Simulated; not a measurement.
# CuGd, r2SCAN: a self-consistent calculation at fixed positions

Program: an electronic-structure code (development build), plane waves with its own PAW datasets. The cell is a known structure type with other elements put in, then strained and with its atoms displaced. It was generated, and needn't be a real material.

## Input

Lengths are in Å, energies in eV and positions fractional. Keys for the starting density, mixing and convergence are left out.

```yaml
crystal:
  lattice:
    - [3.538121, -0.050396, -0.094102]
    - [-0.050396, 3.588973, 0.053974]
    - [-0.094102, 0.053974, 3.523339]
  atoms:
    - { symbol: Cu, position: [0.967617, 0.036536, 0.013596] }
    - { symbol: Gd, position: [0.511269, 0.526862, 0.477822] }
kpoints:
  mp_grid: { grid: [5, 5, 5], shift: [0.0, 0.0, 0.5] }
magnetization:
  spin_polarized: false
scf:
  occupations: { method: fermi_dirac }
  lower_state_search: standard
hamiltonian:
  pseudopotentials: { kind: paw }
  xc: r2scan
basis:
  ecutwfc: 500
```

## Result

- Free energy: -15969.7729 eV per cell, -7984.8865 eV per atom (its zero depends on the PAW datasets)
- Energy extrapolated to zero smearing: -15969.7012 eV per cell
- Valence electrons: 37
- k-points at the start of the run: 63
- Spin: not polarised

Electrons near each atom are the smooth valence density's integral over a sphere (radii in Å: Cu 1.40, Gd 1.40). The spheres may overlap, only waves up to 11 Å⁻¹ are summed, and the values aren't ionic charges.

| Atom | Electrons |
|---|---|
| Cu 1 | 18.43 |
| Gd 2 | 15.85 |

Long-wave Fourier components of the smooth valence density, as its integral over the cell times exp(-iG·r), in electrons:

| h k l | d, Å | Re | Im |
|---|---|---|---|
| 0 1 0 | 3.587 | 3.44 | -1.56 |
| 1 0 0 | 3.533 | 3.42 | 4.02 |
| 0 0 1 | 3.518 | 3.81 | -3.00 |
| 1 0 -1 | 2.562 | 21.8 | 1.94 |
| 1 -1 0 | 2.552 | 21.2 | 6.51 |
| 0 1 1 | 2.549 | 21.8 | -4.42 |
| 1 1 0 | 2.484 | 21.7 | -2.43 |
| 0 1 -1 | 2.476 | 21.4 | -4.55 |
| 1 0 1 | 2.430 | 21.5 | 2.12 |
| 1 -1 -1 | 2.126 | 2.93 | 6.18 |
| 1 1 -1 | 2.045 | 5.03 | 3.26 |
| 1 1 1 | 2.013 | 4.55 | -0.58 |
| 1 -1 1 | 2.010 | 4.10 | 2.28 |
| 0 2 0 | 1.793 | 14.5 | -6.41 |

This state isn't known to be the ground state.
